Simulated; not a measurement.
# Zn2Na2Sb2, PBE: a self-consistent calculation at fixed positions

Program: an electronic-structure code (development build), plane waves with its own PAW datasets. The cell is disordered. It was generated, and needn't be a real material.

## Input

Lengths are in Å, energies in eV and positions fractional. Keys for the starting density, mixing and convergence are left out.

```yaml
crystal:
  lattice:
    - [5.131065, -0.195538, 0.888679]
    - [0.520848, 4.919753, 0.159058]
    - [-0.530566, -0.602304, 6.196262]
  atoms:
    - { symbol: Zn, position: [0.152957, 0.328396, 0.463127] }
    - { symbol: Zn, position: [0.555113, 0.58834, 0.599127] }
    - { symbol: Na, position: [0.687349, 0.050432, 0.348592] }
    - { symbol: Na, position: [0.777917, 0.503689, 0.009834] }
    - { symbol: Sb, position: [0.232334, 0.85304, 0.111731] }
    - { symbol: Sb, position: [0.053277, 0.856346, 0.679755] }
kpoints:
  mp_grid: { grid: [4, 4, 3], shift: [0.0, 0.0, 0.0] }
magnetization:
  spin_polarized: false
scf:
  occupations: { method: tetrahedron }
  lower_state_search: "off"
hamiltonian:
  pseudopotentials: { kind: paw }
  xc: pbe
basis:
  ecutwfc: 420
```

## Result

- Free energy: -22579.7571 eV per cell, -3763.2929 eV per atom (its zero depends on the PAW datasets)
- Valence electrons: 72
- k-points at the start of the run: 26
- Spin: not polarised

Electrons near each atom are the smooth valence density's integral over a sphere (radii in Å: Zn 1.40, Na 1.40, Sb 1.40). The spheres may overlap, only waves up to 11 Å⁻¹ are summed, and the values aren't ionic charges.

| Atom | Electrons |
|---|---|
| Zn 1 | 11.03 |
| Zn 2 | 11.04 |
| Na 3 | 8.35 |
| Na 4 | 8.26 |
| Sb 5 | 13.04 |
| Sb 6 | 13.06 |

Long-wave Fourier components of the smooth valence density, as the integral over the cell of the density times exp(-iG·r), in electrons:

| h k l | d, Å | Re | Im |
|---|---|---|---|
| 0 0 1 | 6.203 | -11.7 | 0.03 |
| 1 0 0 | 5.174 | 7.41 | -6.29 |
| 0 1 0 | 4.921 | 0.72 | 13.1 |
| 1 0 1 | 4.173 | -0.18 | 5.71 |
| 0 1 -1 | 4.014 | 10.7 | 15.8 |
| 1 0 -1 | 3.800 | 2.95 | -2.41 |
| 1 1 0 | 3.715 | 12.1 | -7.94 |
| 0 1 1 | 3.714 | -6.81 | 1.48 |
| 1 -1 0 | 3.433 | 3.43 | -7.76 |
| 1 1 1 | 3.198 | 6.85 | -2.31 |
| 1 1 -1 | 3.176 | 4.33 | -17.3 |
| 1 -1 1 | 3.167 | -7.24 | -4.96 |
| 0 0 2 | 3.102 | 10.6 | -14.9 |
| 1 -1 -1 | 2.864 | -22.3 | -32.5 |

This state isn't known to be the ground state.
